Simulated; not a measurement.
# CoRh2Br4, PBE: a self-consistent calculation at fixed positions

Program: an electronic-structure code (development build), plane waves with its own PAW datasets. The cell is a known structure type with other elements put in, then strained and with its atoms displaced. It was generated, and needn't be a real material.

## Input

Lengths are in Å, energies in eV and positions fractional. Keys for the starting density, mixing and convergence are left out.

```yaml
crystal:
  lattice:
    - [-0.102693, 3.895065, 0.056193]
    - [6.303338, -0.17679, -0.023785]
    - [-2.969866, 1.946533, -5.375867]
  atoms:
    - { symbol: Co, position: [0.995504, 0.975729, 0.991124] }
    - { symbol: Rh, position: [0.278161, 0.730034, 0.468098] }
    - { symbol: Rh, position: [0.782039, 0.285178, 0.523189] }
    - { symbol: Br, position: [0.367022, 0.972015, 0.257111] }
    - { symbol: Br, position: [0.673194, 0.032957, 0.744742] }
    - { symbol: Br, position: [0.878419, 0.470805, 0.257741] }
    - { symbol: Br, position: [0.190403, 0.534156, 0.734609] }
kpoints:
  mp_grid: { grid: [5, 3, 4], shift: [0.0, 0.5, 0.5] }
magnetization:
  spin_polarized: false
scf:
  occupations: { method: fermi_dirac }
  lower_state_search: "off"
hamiltonian:
  pseudopotentials: { kind: paw }
  xc: pbe
basis:
  ecutwfc: 420
```

## Result

- Free energy: -29062.6629 eV per cell, -4151.8090 eV per atom (its zero depends on the PAW datasets)
- Energy extrapolated to zero smearing: -29062.5379 eV per cell
- Valence electrons: 79
- k-points at the start of the run: 30
- Spin: not polarised

Electrons near each atom are the smooth valence density's integral over a sphere (radii in Å: Co 1.39, Rh 1.40, Br 1.40). The spheres may overlap, only waves up to 11 Å⁻¹ are summed, and the values aren't ionic charges.

| Atom | Electrons |
|---|---|
| Co 1 | 16.48 |
| Rh 2 | 16.38 |
| Rh 3 | 16.39 |
| Br 4 | 6.26 |
| Br 5 | 6.20 |
| Br 6 | 6.30 |
| Br 7 | 6.33 |

Long-wave Fourier components of the smooth valence density, as its integral over the cell times exp(-iG·r), in electrons:

| h k l | d, Å | Re | Im |
|---|---|---|---|
| 0 1 0 | 5.550 | 10.1 | 2.58 |
| 0 0 1 | 5.413 | -14.5 | 0.05 |
| 0 1 -1 | 5.334 | 15.6 | 1.38 |
| 1 0 0 | 3.695 | 13.9 | 0.00 |
| 1 0 1 | 3.626 | 9.04 | 1.54 |
| 1 -1 1 | 3.389 | 27.8 | -2.27 |
| 1 1 0 | 3.232 | 29.7 | -1.97 |
| 0 1 1 | 3.194 | 20.5 | 2.52 |
| 0 2 -1 | 3.145 | 29.1 | 0.71 |
| 0 1 -2 | 3.070 | 16.3 | -0.20 |
| 1 -1 0 | 2.940 | -15.8 | 2.57 |
| 1 -1 2 | 2.810 | -0.04 | 0.51 |
| 1 1 -1 | 2.777 | 1.43 | 5.02 |
| 0 2 0 | 2.775 | 1.60 | 5.19 |

This state isn't known to be the ground state.
